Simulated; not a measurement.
# Re2S8Sc4Pd, PBE: a self-consistent calculation at fixed positions

Program: an electronic-structure code (development build), plane waves with its own PAW datasets. The cell is a crystal's, with a point defect. It was generated, and needn't be a real material.

## Input

Lengths are in Å, energies in eV and positions fractional. Keys for the starting density, mixing and convergence are left out.

```yaml
crystal:
  lattice:
    - [-0.019736, 5.392963, 5.413279]
    - [5.425008, -0.005776, 5.399319]
    - [5.548652, 5.502647, -0.12942]
  atoms:
    - { symbol: Re, position: [0.993993, 0.002384, 0.97833] }
    - { symbol: Re, position: [0.2527, 0.242388, 0.246879] }
    - { symbol: S, position: [0.391088, 0.364822, 0.385921] }
    - { symbol: S, position: [0.402224, 0.864319, 0.856832] }
    - { symbol: S, position: [0.382051, 0.375196, 0.843053] }
    - { symbol: S, position: [0.84701, 0.38997, 0.869734] }
    - { symbol: S, position: [0.841465, 0.34665, 0.412288] }
    - { symbol: S, position: [0.852231, 0.872486, 0.854856] }
    - { symbol: S, position: [0.401253, 0.828637, 0.392458] }
    - { symbol: S, position: [0.865886, 0.876009, 0.390753] }
    - { symbol: Sc, position: [0.634547, 0.624694, 0.641552] }
    - { symbol: Sc, position: [0.136317, 0.638936, 0.626654] }
    - { symbol: Sc, position: [0.592539, 0.629107, 0.104724] }
    - { symbol: Sc, position: [0.640685, 0.13556, 0.603911] }
    - { symbol: Pd, position: [0.306611, 0.008127, 0.076004] }
kpoints:
  mp_grid: { grid: [3, 3, 3], shift: [0.0, 0.0, 0.5] }
magnetization:
  spin_polarized: false
scf:
  occupations: { method: fermi_dirac }
  lower_state_search: "off"
hamiltonian:
  pseudopotentials: { kind: paw }
  xc: pbe
basis:
  ecutwfc: 420
```

## Result

- Free energy: -44478.8601 eV per cell, -2965.2573 eV per atom (its zero depends on the PAW datasets)
- Energy extrapolated to zero smearing: -44478.5678 eV per cell
- Valence electrons: 140
- k-points at the start of the run: 14
- Spin: not polarised

Electrons near each atom are the smooth valence density's integral over a sphere (radii in Å: Re 1.40, S 1.32, Sc 1.40, Pd 1.40). The spheres may overlap, only waves up to 11 Å⁻¹ are summed, and the values aren't ionic charges.

| Atom | Electrons |
|---|---|
| Re 1 | 13.29 |
| Re 2 | 13.31 |
| S 3 | 5.39 |
| S 4 | 5.74 |
| S 5 | 5.38 |
| S 6 | 5.43 |
| S 7 | 5.39 |
| S 8 | 5.42 |
| S 9 | 5.44 |
| S 10 | 5.30 |
| Sc 11 | 9.59 |
| Sc 12 | 9.48 |
| Sc 13 | 9.62 |
| Sc 14 | 9.78 |
| Pd 15 | 17.69 |

Long-wave Fourier components of the smooth valence density, as its integral over the cell times exp(-iG·r), in electrons:

| h k l | d, Å | Re | Im |
|---|---|---|---|
| 0 0 1 | 6.459 | 11.4 | -1.16 |
| 1 0 0 | 6.288 | -10.6 | -11.4 |
| 0 1 0 | 6.268 | 15.8 | 0.27 |
| 1 1 1 | 6.259 | -13.7 | -12.5 |
| 0 1 1 | 5.495 | 9.89 | -7.13 |
| 1 1 0 | 5.469 | -0.49 | -14.1 |
| 1 0 1 | 5.449 | -15.1 | -9.30 |
| 1 0 -1 | 3.927 | 22.6 | -16.6 |
| 1 1 2 | 3.905 | 7.78 | -2.18 |
| 0 1 -1 | 3.901 | 33.0 | 8.24 |
| 1 -1 0 | 3.834 | 16.4 | -10.3 |
| 1 2 1 | 3.827 | 8.65 | -3.77 |
| 2 1 1 | 3.821 | 15.3 | 20.8 |
| 0 1 2 | 3.357 | 24.6 | 7.90 |

This state isn't known to be the ground state.
